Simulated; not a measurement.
# GaMn2Co, r2SCAN: a self-consistent calculation at fixed positions

Program: an electronic-structure code (development build), plane waves with its own PAW datasets. The cell is a known structure type with other elements put in, at an estimated volume. It was generated, and needn't be a real material.

## Input

Lengths are in Å, energies in eV and positions fractional. Keys for the starting density, mixing and convergence are left out.

```yaml
crystal:
  lattice:
    - [0.0, 2.924998, 2.924998]
    - [2.924998, 0.0, 2.924998]
    - [2.924998, 2.924998, 0.0]
  atoms:
    - { symbol: Ga, position: [0.5, 0.5, 0.5] }
    - { symbol: Mn, position: [0.25, 0.25, 0.25] }
    - { symbol: Mn, position: [0.75, 0.75, 0.75] }
    - { symbol: Co, position: [0.0, 0.0, 0.0] }
kpoints:
  mp_grid: { grid: [5, 5, 5], shift: [0.0, 0.0, 0.0] }
magnetization:
  spin_polarized: false
scf:
  occupations: { method: cold, width: 0.0557 }
  lower_state_search: "off"
hamiltonian:
  pseudopotentials: { kind: paw }
  xc: r2scan
basis:
  ecutwfc: 500
```

## Result

- Free energy: -16727.3696 eV per cell, -4181.8424 eV per atom (its zero depends on the PAW datasets)
- Energy extrapolated to zero smearing: -16727.3713 eV per cell
- Valence electrons: 60
- k-points at the start of the run: 10
- Spin: not polarised

Electrons near each atom are the smooth valence density's integral over a sphere (radii in Å: Ga 1.40, Mn 1.40, Co 1.39). The spheres may overlap, only waves up to 11 Å⁻¹ are summed, and the values aren't ionic charges.

| Atom | Electrons |
|---|---|
| Ga 1 | 12.55 |
| Mn 2 | 14.84 |
| Mn 3 | 14.84 |
| Co 4 | 16.89 |

Long-wave Fourier components of the smooth valence density, as the integral over the cell of the density times exp(-iG·r), in electrons:

| h k l | d, Å | Re | Im |
|---|---|---|---|
| 0 0 1 | 3.377 | 3.65 | 0.00 |
| 0 1 0 | 3.377 | 3.65 | 0.00 |
| 1 0 0 | 3.377 | 3.65 | 0.00 |
| 1 1 1 | 3.377 | 3.65 | 0.00 |
| 0 1 1 | 2.925 | 0.94 | 0.00 |
| 1 0 1 | 2.925 | 0.94 | 0.00 |
| 1 1 0 | 2.925 | 0.94 | 0.00 |
| 0 1 -1 | 2.068 | 32.3 | 0.00 |
| 1 0 -1 | 2.068 | 32.3 | 0.00 |
| 1 1 2 | 2.068 | 32.3 | 0.00 |
| 1 2 1 | 2.068 | 32.3 | 0.00 |
| 1 -1 0 | 2.068 | 32.3 | 0.00 |
| 2 1 1 | 2.068 | 32.3 | 0.00 |
| 0 1 2 | 1.764 | 2.22 | 0.00 |

This state isn't known to be the ground state. Spin polarisation was switched off, and a magnetic state may lie much lower.
